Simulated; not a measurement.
# AlF4, r2SCAN: a self-consistent calculation at fixed positions

Program: an electronic-structure code (development build), plane waves with its own PAW datasets. The system is an isolated atom, molecule or cluster in a periodic box.

## Input

Lengths are in Å, energies in eV and positions fractional. Keys for the starting density, mixing and convergence are left out.

```yaml
crystal:
  lattice:
    - [13.270138, 0.0, 0.0]
    - [0.0, 13.270138, 0.0]
    - [0.0, 0.0, 13.270138]
  atoms:
    - { symbol: Al, position: [0.5, 0.5, 0.5] }
    - { symbol: F, position: [0.577804625, 0.577804625, 0.577804625] }
    - { symbol: F, position: [0.577804625, 0.422195375, 0.422195375] }
    - { symbol: F, position: [0.422195375, 0.577804625, 0.422195375] }
    - { symbol: F, position: [0.422195375, 0.422195375, 0.577804625] }
kpoints:
  mp_grid: { grid: [1, 1, 1], shift: [0.0, 0.0, 0.0] }
magnetization:
  spin_polarized: true
scf:
  occupations: { method: gaussian, width: 0.0444 }
hamiltonian:
  pseudopotentials: { kind: paw }
  xc: r2scan
basis:
  ecutwfc: 500
```

## Result

- Free energy: -3779.9676 eV per cell, -755.9935 eV per atom (its zero depends on the PAW datasets)
- Energy extrapolated to zero smearing: -3779.9675 eV per cell
- Valence electrons: 31
- k-points at the start of the run: 1 (the crystal's symmetry wasn't imposed)
- Spin: collinear
- Total spin moment of the cell: about 1.0 μB

Electrons near each atom are the smooth valence density's integral over a sphere (radii in Å: Al 1.40, F 0.96). The spheres may overlap, only waves up to 11 Å⁻¹ are summed, and the values aren't ionic charges. The spin moments are the program's own, from other spheres that don't overlap.

| Atom | Electrons | Spin moment, μB |
|---|---|---|
| Al 1 | 3.71 | -0.01 |
| F 2 | 6.63 | 0.23 |
| F 3 | 6.63 | 0.23 |
| F 4 | 6.63 | 0.23 |
| F 5 | 6.63 | 0.23 |

Long-wave Fourier components of the smooth valence density, as its integral over the cell times exp(-iG·r), in electrons:

| h k l | d, Å | Re | Im |
|---|---|---|---|
| 0 0 1 | 13.270 | -27.1 | 0.00 |
| 0 1 0 | 13.270 | -27.1 | 0.00 |
| 1 0 0 | 13.270 | -27.1 | 0.00 |
| 0 1 1 | 9.383 | 23.6 | 0.00 |
| 0 1 -1 | 9.383 | 23.6 | 0.00 |
| 1 0 1 | 9.383 | 23.6 | 0.00 |
| 1 0 -1 | 9.383 | 23.6 | 0.00 |
| 1 1 0 | 9.383 | 23.6 | 0.00 |
| 1 -1 0 | 9.383 | 23.6 | 0.00 |
| 1 1 1 | 7.662 | -20.6 | -2.88 |
| 1 1 -1 | 7.662 | -20.6 | 2.88 |
| 1 -1 1 | 7.662 | -20.6 | 2.88 |
| 1 -1 -1 | 7.662 | -20.6 | -2.88 |
| 0 0 2 | 6.635 | 16.7 | 0.00 |

This state isn't known to be the ground state.
